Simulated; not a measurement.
# P2I, PBE: a self-consistent calculation at fixed positions

Program: an electronic-structure code (development build), plane waves with its own PAW datasets. The cell is a known structure type with other elements put in, at an estimated volume. It was generated, and needn't be a real material.

## Input

Lengths are in Å, energies in eV and positions fractional. Keys for the starting density, mixing and convergence are left out.

```yaml
crystal:
  lattice:
    - [3.988345, 0.0, 0.0]
    - [-1.994173, 3.454013, 0.0]
    - [0.0, 0.0, 4.307413]
  atoms:
    - { symbol: P, position: [0.3333, 0.6667, 0.5] }
    - { symbol: P, position: [0.6666, 0.3333, 0.5] }
    - { symbol: I, position: [0.0, 0.0, 0.0] }
kpoints:
  mp_grid: { grid: [5, 5, 4], shift: [0.0, 0.0, 0.0] }
magnetization:
  spin_polarized: false
scf:
  occupations: { method: fermi_dirac, width: 0.1374 }
  lower_state_search: "off"
hamiltonian:
  pseudopotentials: { kind: paw }
  xc: pbe
basis:
  ecutwfc: 420
```

## Result

- Free energy: -9022.0288 eV per cell, -3007.3429 eV per atom (its zero depends on the PAW datasets)
- Energy extrapolated to zero smearing: -9021.9630 eV per cell
- Valence electrons: 27
- k-points at the start of the run: 27
- Spin: not polarised

Electrons near each atom are the smooth valence density's integral over a sphere (radii in Å: P 1.39, I 1.40). The spheres may overlap, only waves up to 11 Å⁻¹ are summed, and the values aren't ionic charges.

| Atom | Electrons |
|---|---|
| P 1 | 4.60 |
| P 2 | 4.60 |
| I 3 | 15.02 |

Long-wave Fourier components of the smooth valence density, as its integral over the cell times exp(-iG·r), in electrons:

| h k l | d, Å | Re | Im |
|---|---|---|---|
| 0 0 1 | 4.307 | 6.91 | 0.00 |
| 0 1 0 | 3.454 | 8.97 | 0.00 |
| 1 0 0 | 3.454 | 8.96 | 0.00 |
| 1 -1 0 | 3.454 | 8.96 | 0.00 |
| 0 1 1 | 2.695 | 10.4 | 0.00 |
| 0 1 -1 | 2.695 | 10.4 | 0.00 |
| 1 0 1 | 2.695 | 10.4 | 0.00 |
| 1 0 -1 | 2.695 | 10.4 | 0.00 |
| 1 -1 1 | 2.695 | 10.4 | 0.00 |
| 1 -1 -1 | 2.695 | 10.4 | 0.00 |
| 0 0 2 | 2.154 | 8.19 | 0.00 |
| 1 1 0 | 1.994 | 7.03 | 0.00 |
| 1 -2 0 | 1.994 | 7.03 | 0.00 |
| 2 -1 0 | 1.994 | 7.03 | 0.00 |

This state isn't known to be the ground state.
